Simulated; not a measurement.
# TlK2O2, LDA with spin-orbit coupling: a self-consistent calculation at fixed positions

Program: an electronic-structure code (development build), plane waves with its own PAW datasets. The cell is a crystal's, with a point defect. It was generated, and needn't be a real material.

## Input

Lengths are in Å, energies in eV and positions fractional. Keys for the starting density, mixing and convergence are left out.

```yaml
crystal:
  lattice:
    - [0.045124, 3.569711, 0.0357]
    - [6.286168, -1.704664, 0.044631]
    - [1.691767, -0.037175, -5.995881]
  atoms:
    - { symbol: Tl, position: [0.3887, 0.687194, 0.833543] }
    - { symbol: K, position: [0.095036, 0.251417, 0.601408] }
    - { symbol: K, position: [0.888236, 0.762773, 0.324378] }
    - { symbol: O, position: [0.772719, 0.512228, 0.763601] }
    - { symbol: O, position: [0.346905, 0.513032, 0.232307] }
kpoints:
  mp_grid: { grid: [5, 3, 3], shift: [0.0, 0.5, 0.5] }
magnetization:
  noncollinear: true
  spin_orbit: true
scf:
  occupations: { method: fermi_dirac }
hamiltonian:
  pseudopotentials: { kind: paw_fr }
  xc: lda
basis:
  ecutwfc: 420
```

## Result

- Free energy: -15282.0356 eV per cell, -3056.4071 eV per atom (its zero depends on the PAW datasets)
- Energy extrapolated to zero smearing: -15281.9568 eV per cell
- Valence electrons: 43
- k-points at the start of the run: 23
- Spin: spinor wavefunctions, with every site's spin moment under 0.01 μB

Electrons near each atom are the smooth valence density's integral over a sphere (radii in Å: Tl 1.40, K 1.40, O 0.95). The spheres may overlap, only waves up to 11 Å⁻¹ are summed, and the values aren't ionic charges.

| Atom | Electrons |
|---|---|
| Tl 1 | 11.34 |
| K 2 | 7.86 |
| K 3 | 7.92 |
| O 4 | 5.52 |
| O 5 | 5.41 |

Long-wave Fourier components of the smooth valence density, as its integral over the cell times exp(-iG·r), in electrons:

| h k l | d, Å | Re | Im |
|---|---|---|---|
| 0 1 0 | 6.087 | -15.3 | 11.0 |
| 0 0 1 | 6.011 | -2.77 | 7.09 |
| 0 1 1 | 4.980 | -0.86 | 3.45 |
| 0 1 -1 | 3.807 | -4.89 | 9.15 |
| 1 0 0 | 3.452 | 0.86 | -3.71 |
| 1 -1 0 | 3.397 | 6.75 | 7.36 |
| 1 -1 -1 | 3.081 | -1.69 | 7.64 |
| 1 0 1 | 3.068 | -7.80 | -3.88 |
| 0 2 1 | 3.058 | 9.60 | -5.82 |
| 0 2 0 | 3.043 | -6.33 | -5.23 |
| 0 1 2 | 3.029 | -4.70 | -10.1 |
| 0 0 2 | 3.006 | -13.9 | 4.89 |
| 1 0 -1 | 2.924 | -8.04 | 0.93 |
| 1 -1 1 | 2.848 | -7.27 | -4.20 |

A later search on this cell and these settings reached a lower state, so the state above isn't the ground state.
